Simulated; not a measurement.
# O2Pa2Br6, PBE: a self-consistent calculation at fixed positions

Program: an electronic-structure code (development build), plane waves with its own PAW datasets. The cell is disordered. It was generated, and needn't be a real material.

## Input

Lengths are in Å, energies in eV and positions fractional. Keys for the starting density, mixing and convergence are left out.

```yaml
crystal:
  lattice:
    - [7.440655, 0.678531, -0.83716]
    - [0.622546, 6.890245, 1.013127]
    - [-1.215922, 0.106614, 6.376489]
  atoms:
    - { symbol: O, position: [0.616387, 0.976903, 0.445419] }
    - { symbol: O, position: [0.218438, 0.854061, 0.163235] }
    - { symbol: Pa, position: [0.3373, 0.435953, 0.050347] }
    - { symbol: Pa, position: [0.855453, 0.206595, 0.98892] }
    - { symbol: Br, position: [0.972456, 0.786102, 0.61593] }
    - { symbol: Br, position: [0.055418, 0.305705, 0.546185] }
    - { symbol: Br, position: [0.503859, 0.93016, 0.037147] }
    - { symbol: Br, position: [0.638293, 0.588892, 0.507932] }
    - { symbol: Br, position: [0.891572, 0.662346, 0.176287] }
    - { symbol: Br, position: [0.325259, 0.908766, 0.566387] }
kpoints:
  mp_grid: { grid: [3, 3, 3], shift: [0.0, 0.0, 0.5] }
magnetization:
  spin_polarized: false
scf:
  occupations: { method: fermi_dirac }
  lower_state_search: "off"
hamiltonian:
  pseudopotentials: { kind: paw }
  xc: pbe
basis:
  ecutwfc: 420
```

## Result

- Free energy: -45119.2338 eV per cell, -4511.9234 eV per atom (its zero depends on the PAW datasets)
- Energy extrapolated to zero smearing: -45118.7711 eV per cell
- Valence electrons: 80
- k-points at the start of the run: 14
- Spin: not polarised

Electrons near each atom are the smooth valence density's integral over a sphere (radii in Å: O 0.95, Pa 1.40, Br 1.40). The spheres may overlap, only waves up to 11 Å⁻¹ are summed, and the values aren't ionic charges.

| Atom | Electrons |
|---|---|
| O 1 | 5.25 |
| O 2 | 5.28 |
| Pa 3 | 9.44 |
| Pa 4 | 9.44 |
| Br 5 | 5.89 |
| Br 6 | 5.98 |
| Br 7 | 5.85 |
| Br 8 | 5.93 |
| Br 9 | 5.94 |
| Br 10 | 5.76 |

Long-wave Fourier components of the smooth valence density, as its integral over the cell times exp(-iG·r), in electrons:

| h k l | d, Å | Re | Im |
|---|---|---|---|
| 1 0 0 | 7.021 | 1.52 | -0.28 |
| 0 1 0 | 6.761 | 4.04 | 5.85 |
| 0 0 1 | 6.081 | 3.67 | -7.39 |
| 1 0 -1 | 5.575 | 0.72 | -7.28 |
| 1 1 0 | 5.493 | -1.94 | -3.76 |
| 0 1 1 | 5.052 | 0.87 | -8.92 |
| 1 -1 0 | 4.420 | -6.58 | 4.32 |
| 1 -1 -1 | 4.331 | -0.79 | 3.93 |
| 1 1 -1 | 4.273 | 7.38 | 5.82 |
| 0 1 -1 | 4.129 | -7.99 | -8.68 |
| 1 0 1 | 4.001 | -1.73 | -0.77 |
| 1 1 1 | 3.904 | 11.5 | 8.29 |
| 2 0 -1 | 3.583 | -5.86 | 13.0 |
| 2 0 0 | 3.511 | -0.10 | 5.48 |

This state isn't known to be the ground state.
